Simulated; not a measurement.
# Sr2O6NH3, r2SCAN: a self-consistent calculation at fixed positions

Program: an electronic-structure code (development build), plane waves with its own PAW datasets. The cell is a slab in vacuum. It was generated, and needn't be a real material.

## Input

Lengths are in Å, energies in eV and positions fractional. Keys for the starting density, mixing and convergence are left out.

```yaml
crystal:
  lattice:
    - [6.758762, 0.0, 0.0]
    - [3.335941, -5.905094, 0.0]
    - [0.0, 0.0, 12.21951]
  atoms:
    - { symbol: Sr, position: [0.68688, 0.640957, 0.222797] }
    - { symbol: Sr, position: [0.340318, 0.32131, 0.229332] }
    - { symbol: O, position: [0.208131, 0.997042, 0.217176] }
    - { symbol: O, position: [0.826217, 0.177516, 0.226902] }
    - { symbol: O, position: [0.027721, 0.783029, 0.21338] }
    - { symbol: "N", position: [0.008065, 0.988578, 0.22282] }
    - { symbol: O, position: [0.999198, 0.451881, 0.062654] }
    - { symbol: O, position: [0.550165, 0.997274, 0.071205] }
    - { symbol: O, position: [0.445824, 0.547964, 0.075582] }
    - { symbol: H, position: [0.005322, 0.304634, 0.07603] }
    - { symbol: H, position: [0.696292, 0.001868, 0.076186] }
    - { symbol: H, position: [0.311904, 0.692708, 0.066125] }
kpoints:
  mp_grid: { grid: [3, 3, 1], shift: [0.5, 0.0, 0.0] }
magnetization:
  spin_polarized: false
scf:
  occupations: { method: gaussian, width: 0.1717 }
  lower_state_search: "off"
hamiltonian:
  pseudopotentials: { kind: paw }
  xc: r2scan
basis:
  ecutwfc: 500
```

## Result

- Free energy: -10950.2057 eV per cell, -912.5171 eV per atom (its zero depends on the PAW datasets)
- Energy extrapolated to zero smearing: -10950.1777 eV per cell
- Valence electrons: 64
- k-points at the start of the run: 5
- Spin: not polarised

Electrons near each atom are the smooth valence density's integral over a sphere (radii in Å: Sr 1.40, O 0.95, N 1.02, H 0.66). The spheres may overlap, only waves up to 11 Å⁻¹ are summed, and the values aren't ionic charges.

| Atom | Electrons |
|---|---|
| Sr 1 | 7.95 |
| Sr 2 | 7.94 |
| O 3 | 5.74 |
| O 4 | 5.94 |
| O 5 | 5.79 |
| N 6 | 6.02 |
| O 7 | 5.69 |
| O 8 | 5.68 |
| O 9 | 5.74 |
| H 10 | 1.01 |
| H 11 | 0.98 |
| H 12 | 1.08 |

Long-wave Fourier components of the smooth valence density, as its integral over the cell times exp(-iG·r), in electrons:

| h k l | d, Å | Re | Im |
|---|---|---|---|
| 0 0 1 | 12.220 | 26.5 | -49.0 |
| 0 0 2 | 6.110 | -21.8 | -27.9 |
| 0 1 0 | 5.905 | 0.19 | 0.00 |
| 1 0 0 | 5.885 | 1.66 | -1.19 |
| 1 1 0 | 5.848 | 0.73 | -0.35 |
| 0 1 1 | 5.317 | -3.61 | -2.60 |
| 0 1 -1 | 5.317 | -3.54 | 3.99 |
| 1 0 1 | 5.302 | -3.99 | -4.43 |
| 1 0 -1 | 5.302 | -1.78 | 3.69 |
| 1 1 1 | 5.275 | -4.02 | -4.13 |
| 1 1 -1 | 5.275 | -3.39 | 3.94 |
| 0 1 2 | 4.246 | -6.79 | 1.60 |
| 0 1 -2 | 4.246 | -9.64 | -0.94 |
| 1 0 2 | 4.238 | -9.02 | 2.16 |

This state isn't known to be the ground state.
